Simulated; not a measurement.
# Ga4Cu2, a composed functional: a self-consistent calculation at fixed positions

Program: an electronic-structure code (development build), plane waves with its own PAW datasets. The cell is strained, with displaced atoms. It was generated, and needn't be a real material.

## Input

Lengths are in Å, energies in eV and positions fractional. Keys for the starting density, mixing and convergence are left out.

```yaml
crystal:
  lattice:
    - [5.700531, 0.117294, -0.017791]
    - [0.058647, 2.882772, -0.020802]
    - [-0.018354, -0.042919, 5.952883]
  atoms:
    - { symbol: Ga, position: [0.278607, 0.509164, 0.316217] }
    - { symbol: Ga, position: [0.74164, 0.411786, 0.299364] }
    - { symbol: Ga, position: [0.260181, 0.463784, 0.70243] }
    - { symbol: Ga, position: [0.781298, 0.486959, 0.684164] }
    - { symbol: Cu, position: [0.974236, 0.039879, 0.985042], spin: 1.0 }
    - { symbol: Cu, position: [0.490019, 0.981448, 0.017572], spin: 1.0 }
kpoints:
  mp_grid: { grid: [2, 4, 2], shift: [0, 0, 0] }
magnetization:
  spin_polarized: true
scf:
  occupations: { method: fermi_dirac, width: 0.0413 }
hamiltonian:
  pseudopotentials: { kind: paw }
  xc:
    exchange: pbe
    correlation: pbe
    exx: { coeff: 0.465, omega: 0.148 }
basis:
  ecutwfc: 420
```

## Result

The hybrid ran on the mesh above. Its free energy and density were then corrected to a 3×6×3 mesh, by adding the change that a PBE run showed between the two meshes.

- Free energy: -28382.8055 eV per cell, -4730.4676 eV per atom (its zero depends on the PAW datasets)
- Valence electrons: 90
- k-points at the start of the run: 12
- Spin: collinear, with every site's spin moment under 0.01 μB

Electrons near each atom are the smooth valence density's integral over a sphere (radii in Å: Ga 1.40, Cu 1.40). The spheres may overlap, only waves up to 11 Å⁻¹ are summed, and the values aren't ionic charges.

| Atom | Electrons |
|---|---|
| Ga 1 | 12.05 |
| Ga 2 | 12.13 |
| Ga 3 | 12.03 |
| Ga 4 | 12.05 |
| Cu 5 | 18.56 |
| Cu 6 | 18.59 |

Long-wave Fourier components of the smooth valence density, as its integral over the cell times exp(-iG·r), in electrons:

| h k l | d, Å | Re | Im |
|---|---|---|---|
| 0 0 1 | 5.952 | 18.8 | -0.24 |
| 1 0 0 | 5.697 | -1.33 | 1.70 |
| 1 0 -1 | 4.128 | -0.62 | -5.26 |
| 1 0 1 | 4.104 | 0.91 | 8.32 |
| 0 0 2 | 2.976 | 1.70 | -0.28 |
| 0 1 0 | 2.881 | -5.66 | -8.82 |
| 2 0 0 | 2.848 | -6.13 | 13.1 |
| 1 0 -2 | 2.644 | -1.32 | -1.88 |
| 1 0 2 | 2.632 | 2.60 | 4.73 |
| 1 1 0 | 2.614 | 4.61 | -2.47 |
| 0 1 -1 | 2.608 | 38.9 | 1.43 |
| 0 1 1 | 2.579 | 37.0 | -1.09 |
| 2 0 -1 | 2.575 | 39.7 | 3.72 |
| 2 0 1 | 2.564 | 35.0 | 3.31 |

This state isn't known to be the ground state.
